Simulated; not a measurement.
# CoNbSn, a composed functional: a self-consistent calculation at fixed positions

Program: an electronic-structure code (development build), plane waves with its own PAW datasets. The cell matches entry 1524613 of the Crystallography Open Database, at 1.045 times its volume per atom.

## Input

Lengths are in Å, energies in eV and positions fractional. Keys for the starting density, mixing and convergence are left out.

```yaml
crystal:
  lattice:
    - [0.0, 3.01719647, 3.01719647]
    - [3.01719647, 0.0, 3.01719647]
    - [3.01719647, 3.01719647, 0.0]
  atoms:
    - { symbol: Co, position: [0.5, 0.5, 0.5], spin: 3.0 }
    - { symbol: Nb, position: [0.0, 0.0, 0.0], spin: -1.0 }
    - { symbol: Sn, position: [0.25, 0.25, 0.25] }
kpoints:
  mp_grid: { grid: [5, 5, 5], shift: [0, 0, 0] }
magnetization:
  spin_polarized: true
scf:
  occupations: { method: gaussian, width: 0.0133 }
hamiltonian:
  pseudopotentials: { kind: paw }
  xc: { preset: r2scan0, exx: 0.326 }
basis:
  ecutwfc: 500
```

## Result

- Free energy: -15727.3118 eV per cell, -5242.4373 eV per atom (its zero depends on the PAW datasets)
- Energy extrapolated to zero smearing: -15727.3118 eV per cell
- Valence electrons: 44
- k-points at the start of the run: 10
- Spin: collinear
- Total spin moment of the cell: about 0.1 μB

Electrons near each atom are the smooth valence density's integral over a sphere (radii in Å: Co 1.39, Nb 1.40, Sn 1.40). The spheres may overlap, only waves up to 11 Å⁻¹ are summed, and the values aren't ionic charges. The spin moments are the program's own, from other spheres that don't overlap.

| Atom | Electrons | Spin moment, μB |
|---|---|---|
| Co 1 | 16.56 | 2.02 |
| Nb 2 | 11.46 | -1.39 |
| Sn 3 | 12.99 | 0.02 |

Long-wave Fourier components of the smooth valence density, as its integral over the cell times exp(-iG·r), in electrons:

| h k l | d, Å | Re | Im |
|---|---|---|---|
| 0 0 1 | 3.484 | -5.63 | -9.21 |
| 0 1 0 | 3.484 | -5.63 | -9.21 |
| 1 0 0 | 3.484 | -5.62 | -9.23 |
| 1 1 1 | 3.484 | -5.62 | 9.23 |
| 0 1 1 | 3.017 | 11.2 | -0.02 |
| 1 0 1 | 3.017 | 11.2 | 0.00 |
| 1 1 0 | 3.017 | 11.2 | 0.00 |
| 0 1 -1 | 2.134 | 20.0 | 0.00 |
| 1 0 -1 | 2.134 | 20.0 | 0.00 |
| 1 1 2 | 2.134 | 20.0 | 0.00 |
| 1 2 1 | 2.134 | 20.0 | 0.00 |
| 1 -1 0 | 2.134 | 20.0 | 0.00 |
| 2 1 1 | 2.134 | 19.9 | 0.00 |
| 0 1 2 | 1.819 | -5.73 | 4.44 |

This state isn't known to be the ground state.
